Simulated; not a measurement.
# Mo6Os2, PBE with spin-orbit coupling: a self-consistent calculation at fixed positions

Program: an electronic-structure code (development build), plane waves with its own PAW datasets. The cell matches entry 1522994 of the Crystallography Open Database, at 1.045 times its volume per atom.

## Input

Lengths are in Å, energies in eV and positions fractional. Keys for the starting density, mixing and convergence are left out.

```yaml
crystal:
  lattice:
    - [5.042345, 0.0, 0.0]
    - [0.0, 5.042345, 0.0]
    - [0.0, 0.0, 5.042345]
  atoms:
    - { symbol: Mo, position: [0.25, 0.0, 0.5] }
    - { symbol: Mo, position: [0.5, 0.75, 0.0] }
    - { symbol: Mo, position: [0.75, 0.0, 0.5] }
    - { symbol: Mo, position: [0.5, 0.25, 0.0] }
    - { symbol: Mo, position: [0.0, 0.5, 0.75] }
    - { symbol: Mo, position: [0.0, 0.5, 0.25] }
    - { symbol: Os, position: [0.0, 0.0, 0.0] }
    - { symbol: Os, position: [0.5, 0.5, 0.5] }
kpoints:
  mp_grid: { grid: [4, 4, 4], shift: [0.5, 0.5, 0.5] }
magnetization:
  noncollinear: true
  spin_orbit: true
scf:
  occupations: { method: methfessel_paxton, width: 0.0356 }
hamiltonian:
  pseudopotentials: { kind: paw_fr }
  xc: pbe
basis:
  ecutwfc: 420
```

## Result

- Free energy: -52570.9722 eV per cell, -6571.3715 eV per atom (its zero depends on the PAW datasets)
- Energy extrapolated to zero smearing: -52570.9726 eV per cell
- Valence electrons: 116
- k-points at the start of the run: 4
- Spin: spinor wavefunctions, with every site's spin moment under 0.01 μB

Electrons near each atom are the smooth valence density's integral over a sphere (radii in Å: Mo 1.40, Os 1.40). The spheres may overlap, only waves up to 11 Å⁻¹ are summed, and the values aren't ionic charges.

| Atom | Electrons |
|---|---|
| Mo 1 | 12.80 |
| Mo 2 | 12.80 |
| Mo 3 | 12.80 |
| Mo 4 | 12.80 |
| Mo 5 | 12.80 |
| Mo 6 | 12.80 |
| Os 7 | 14.93 |
| Os 8 | 14.93 |

Long-wave Fourier components of the smooth valence density, as its integral over the cell times exp(-iG·r), in electrons:

| h k l | d, Å | Re | Im |
|---|---|---|---|
| 0 1 1 | 3.566 | 3.08 | 0.00 |
| 0 1 -1 | 3.566 | 3.08 | 0.00 |
| 1 0 1 | 3.566 | 3.08 | 0.00 |
| 1 0 -1 | 3.566 | 3.08 | 0.00 |
| 1 1 0 | 3.566 | 3.08 | 0.00 |
| 1 -1 0 | 3.566 | 3.08 | 0.00 |
| 0 0 2 | 2.521 | 27.3 | 0.00 |
| 0 2 0 | 2.521 | 27.3 | 0.00 |
| 2 0 0 | 2.521 | 27.3 | 0.00 |
| 0 1 2 | 2.255 | 21.1 | 0.00 |
| 0 1 -2 | 2.255 | 21.1 | 0.00 |
| 0 2 1 | 2.255 | -21.1 | 0.00 |
| 0 2 -1 | 2.255 | -21.1 | 0.00 |
| 1 0 2 | 2.255 | -21.1 | 0.00 |

This state isn't known to be the ground state.
